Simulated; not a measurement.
# Bi2CaTe2, r2SCAN: a self-consistent calculation at fixed positions

Program: an electronic-structure code (development build), plane waves with its own PAW datasets. The cell is a known structure type with other elements put in, at an estimated volume. It was generated, and needn't be a real material.

## Input

Lengths are in Å, energies in eV and positions fractional. Keys for the starting density, mixing and convergence are left out.

```yaml
crystal:
  lattice:
    - [2.437013, 4.22103, 0.0]
    - [-2.437013, 4.22103, 0.0]
    - [0.0, 0.0, 8.012457]
  atoms:
    - { symbol: Bi, position: [0.3333, 0.3334, 0.6369] }
    - { symbol: Bi, position: [0.6667, 0.6666, 0.3631] }
    - { symbol: Ca, position: [0.0, 0.0, 0.0] }
    - { symbol: Te, position: [0.3333, 0.3334, 0.2405] }
    - { symbol: Te, position: [0.6667, 0.6666, 0.7595] }
kpoints:
  mp_grid: { grid: [4, 4, 3], shift: [0.0, 0.0, 0.5] }
magnetization:
  spin_polarized: false
scf:
  occupations: { method: fermi_dirac }
  lower_state_search: "off"
hamiltonian:
  pseudopotentials: { kind: paw }
  xc: r2scan
basis:
  ecutwfc: 500
```

## Result

- Free energy: -40633.2804 eV per cell, -8126.6561 eV per atom (its zero depends on the PAW datasets)
- Energy extrapolated to zero smearing: -40633.2102 eV per cell
- Valence electrons: 72
- k-points at the start of the run: 17
- Spin: not polarised

Electrons near each atom are the smooth valence density's integral over a sphere (radii in Å: Bi 1.40, Ca 1.40, Te 1.40). The spheres may overlap, only waves up to 11 Å⁻¹ are summed, and the values aren't ionic charges.

| Atom | Electrons |
|---|---|
| Bi 1 | 12.84 |
| Bi 2 | 12.84 |
| Ca 3 | 8.30 |
| Te 4 | 14.17 |
| Te 5 | 14.17 |

Long-wave Fourier components of the smooth valence density, as its integral over the cell times exp(-iG·r), in electrons:

| h k l | d, Å | Re | Im |
|---|---|---|---|
| 0 0 1 | 8.012 | -6.94 | 0.00 |
| 0 1 0 | 4.221 | -15.5 | 0.00 |
| 1 0 0 | 4.221 | -15.5 | 0.00 |
| 1 1 0 | 4.221 | -15.5 | 0.00 |
| 0 0 2 | 4.006 | -19.2 | 0.00 |
| 0 1 1 | 3.735 | 5.54 | 0.00 |
| 0 1 -1 | 3.735 | 18.6 | 0.00 |
| 1 1 1 | 3.735 | 18.6 | 0.00 |
| 1 1 -1 | 3.735 | 5.53 | 0.00 |
| 1 0 1 | 3.735 | 5.53 | 0.00 |
| 1 0 -1 | 3.735 | 18.6 | 0.00 |
| 0 1 2 | 2.906 | 0.69 | 0.00 |
| 0 1 -2 | 2.906 | 30.4 | 0.00 |
| 1 0 2 | 2.906 | 0.67 | 0.00 |

This state isn't known to be the ground state.
